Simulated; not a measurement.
# Pt4Si4Gd2, PBE: a self-consistent calculation at fixed positions

Program: an electronic-structure code (development build), plane waves with its own PAW datasets. The cell is disordered. It was generated, and needn't be a real material.

## Input

Lengths are in Å, energies in eV and positions fractional. Keys for the starting density, mixing and convergence are left out.

```yaml
crystal:
  lattice:
    - [5.233799, -0.928047, -0.222785]
    - [0.721805, 5.295119, 1.337125]
    - [-0.029882, -0.043337, 6.531247]
  atoms:
    - { symbol: Pt, position: [0.453835, 0.051834, 0.19414] }
    - { symbol: Pt, position: [0.637693, 0.961677, 0.807502] }
    - { symbol: Si, position: [0.80444, 0.933647, 0.473492] }
    - { symbol: Si, position: [0.53536, 0.623643, 0.412307] }
    - { symbol: Pt, position: [0.214709, 0.783484, 0.964545] }
    - { symbol: Pt, position: [0.256154, 0.874836, 0.55925] }
    - { symbol: Si, position: [0.91443, 0.019851, 0.102071] }
    - { symbol: Si, position: [0.57652, 0.497296, 0.10715] }
    - { symbol: Gd, position: [0.087778, 0.374012, 0.326254] }
    - { symbol: Gd, position: [0.863426, 0.471134, 0.764422] }
kpoints:
  mp_grid: { grid: [4, 4, 3], shift: [0.5, 0.5, 0.5] }
magnetization:
  spin_polarized: false
scf:
  occupations: { method: fermi_dirac }
  lower_state_search: "off"
hamiltonian:
  pseudopotentials: { kind: paw }
  xc: pbe
basis:
  ecutwfc: 420
```

## Result

- Free energy: -71289.4503 eV per cell, -7128.9450 eV per atom (its zero depends on the PAW datasets)
- Energy extrapolated to zero smearing: -71288.6349 eV per cell
- Valence electrons: 124
- k-points at the start of the run: 24
- Spin: not polarised

Electrons near each atom are the smooth valence density's integral over a sphere (radii in Å: Pt 1.40, Si 1.40, Gd 1.40). The spheres may overlap, only waves up to 11 Å⁻¹ are summed, and the values aren't ionic charges.

| Atom | Electrons |
|---|---|
| Pt 1 | 17.25 |
| Pt 2 | 17.17 |
| Si 3 | 3.87 |
| Si 4 | 3.84 |
| Pt 5 | 17.21 |
| Pt 6 | 17.19 |
| Si 7 | 3.59 |
| Si 8 | 3.56 |
| Gd 9 | 16.03 |
| Gd 10 | 16.00 |

Long-wave Fourier components of the smooth valence density, as its integral over the cell times exp(-iG·r), in electrons:

| h k l | d, Å | Re | Im |
|---|---|---|---|
| 0 0 1 | 6.344 | 5.29 | 5.18 |
| 0 1 0 | 5.349 | 18.7 | 13.8 |
| 1 0 0 | 5.311 | -1.24 | -13.6 |
| 0 1 1 | 4.662 | -14.3 | 5.89 |
| 1 0 -1 | 4.143 | 12.3 | 1.35 |
| 1 0 1 | 4.004 | -26.9 | 9.28 |
| 1 -1 0 | 3.845 | -44.7 | -3.41 |
| 1 1 0 | 3.697 | -15.8 | -14.5 |
| 0 1 -1 | 3.686 | 22.8 | 5.01 |
| 1 -1 -1 | 3.613 | -13.7 | 7.59 |
| 1 1 1 | 3.404 | 6.55 | 20.9 |
| 0 0 2 | 3.172 | -13.4 | 7.56 |
| 0 1 2 | 3.061 | 9.27 | 11.0 |
| 1 -1 1 | 3.038 | -1.89 | -11.9 |

This state isn't known to be the ground state.
